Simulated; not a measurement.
# TbFBr, PBE: a self-consistent calculation at fixed positions

Program: an electronic-structure code (development build), plane waves with its own PAW datasets. The system is an isolated atom, molecule or cluster in a periodic box.

## Input

Lengths are in Å, energies in eV and positions fractional. Keys for the starting density, mixing and convergence are left out.

```yaml
crystal:
  lattice:
    - [13.497127, 0.0, 0.0]
    - [0.0, 13.497127, 0.0]
    - [0.0, 0.0, 13.497127]
  atoms:
    - { symbol: Tb, position: [0.5, 0.5, 0.5], spin: 6 }
    - { symbol: F, position: [0.5, 0.5, 0.676990775] }
    - { symbol: Br, position: [0.5, 0.5, 0.273296386] }
kpoints:
  mp_grid: { grid: [1, 1, 1], shift: [0.0, 0.0, 0.0] }
magnetization:
  spin_polarized: true
scf:
  occupations: { method: fermi_dirac }
hamiltonian:
  pseudopotentials: { kind: paw }
  xc: pbe
basis:
  ecutwfc: 420
```

## Result

- Free energy: -13536.5031 eV per cell, -4512.1677 eV per atom (its zero depends on the PAW datasets)
- Energy extrapolated to zero smearing: -13536.3975 eV per cell
- Valence electrons: 33
- k-points at the start of the run: 1 (the crystal's symmetry wasn't imposed)
- Spin: collinear
- Total spin moment of the cell: about 5.8 μB

Electrons near each atom are the smooth valence density's integral over a sphere (radii in Å: Tb 1.40, F 0.96, Br 1.40). The spheres may overlap, only waves up to 11 Å⁻¹ are summed, and the values aren't ionic charges. The spin moments are the program's own, from other spheres that don't overlap.

| Atom | Electrons | Spin moment, μB |
|---|---|---|
| Tb 1 | 16.61 | 5.35 |
| F 2 | 6.61 | -0.01 |
| Br 3 | 6.00 | -0.01 |

Long-wave Fourier components of the smooth valence density, as its integral over the cell times exp(-iG·r), in electrons:

| h k l | d, Å | Re | Im |
|---|---|---|---|
| 0 0 1 | 13.497 | -21.8 | -0.47 |
| 0 1 0 | 13.497 | -32.1 | 0.00 |
| 1 0 0 | 13.497 | -32.1 | 0.00 |
| 0 1 1 | 9.544 | 21.3 | 0.23 |
| 0 1 -1 | 9.544 | 21.3 | -0.23 |
| 1 0 1 | 9.544 | 21.3 | 0.23 |
| 1 0 -1 | 9.544 | 21.3 | -0.23 |
| 1 1 0 | 9.544 | 31.2 | 0.00 |
| 1 -1 0 | 9.544 | 31.2 | 0.00 |
| 1 1 1 | 7.793 | -20.8 | 0.00 |
| 1 1 -1 | 7.793 | -20.8 | 0.00 |
| 1 -1 1 | 7.793 | -20.8 | 0.00 |
| 1 -1 -1 | 7.793 | -20.8 | 0.00 |
| 0 0 2 | 6.749 | 5.86 | -3.62 |

This state isn't known to be the ground state.
